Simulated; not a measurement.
# TeCe2O2, PBE: a self-consistent calculation at fixed positions

Program: an electronic-structure code (development build), plane waves with its own PAW datasets. The cell matches entry 2106027 of the Crystallography Open Database, at 1.006 times its volume per atom.

## Input

Lengths are in Å, energies in eV and positions fractional. Keys for the starting density, mixing and convergence are left out.

```yaml
crystal:
  lattice:
    - [0.0, 4.079206, 0.0]
    - [4.079206, 0.0, 0.0]
    - [2.039603, 2.039603, -6.465799]
  atoms:
    - { symbol: Te, position: [0.0, 0.0, 0.0] }
    - { symbol: Ce, position: [0.344, 0.344, 0.312] }
    - { symbol: Ce, position: [0.656, 0.656, 0.688] }
    - { symbol: O, position: [0.25, 0.75, 0.5] }
    - { symbol: O, position: [0.75, 0.25, 0.5] }
kpoints:
  mp_grid: { grid: [5, 5, 3], shift: [0.5, 0.5, 0.5] }
magnetization:
  spin_polarized: false
scf:
  occupations: { method: fermi_dirac }
  lower_state_search: "off"
hamiltonian:
  pseudopotentials: { kind: paw }
  xc: pbe
basis:
  ecutwfc: 420
```

## Result

- Free energy: -21275.2255 eV per cell, -4255.0451 eV per atom (its zero depends on the PAW datasets)
- Energy extrapolated to zero smearing: -21274.9500 eV per cell
- Valence electrons: 52
- k-points at the start of the run: 24
- Spin: not polarised

Electrons near each atom are the smooth valence density's integral over a sphere (radii in Å: Te 1.40, Ce 1.40, O 0.95). The spheres may overlap, only waves up to 11 Å⁻¹ are summed, and the values aren't ionic charges.

| Atom | Electrons |
|---|---|
| Te 1 | 14.18 |
| Ce 2 | 9.36 |
| Ce 3 | 9.36 |
| O 4 | 5.69 |
| O 5 | 5.69 |

Long-wave Fourier components of the smooth valence density, as its integral over the cell times exp(-iG·r), in electrons:

| h k l | d, Å | Re | Im |
|---|---|---|---|
| 0 0 1 | 6.466 | -4.50 | 0.00 |
| 0 1 0 | 3.890 | 4.20 | 0.00 |
| 0 1 1 | 3.890 | 4.20 | 0.00 |
| 1 0 0 | 3.890 | 4.20 | 0.00 |
| 1 0 1 | 3.890 | 4.20 | 0.00 |
| 0 0 2 | 3.233 | 12.2 | 0.00 |
| 0 1 2 | 2.963 | 18.2 | 0.00 |
| 0 1 -1 | 2.963 | 18.2 | 0.00 |
| 1 0 2 | 2.963 | 18.2 | 0.00 |
| 1 0 -1 | 2.963 | 18.2 | 0.00 |
| 1 1 1 | 2.884 | 8.83 | 0.00 |
| 1 -1 0 | 2.884 | 8.83 | 0.00 |
| 1 1 0 | 2.634 | 13.8 | 0.00 |
| 1 1 2 | 2.634 | 13.8 | 0.00 |

This state isn't known to be the ground state.
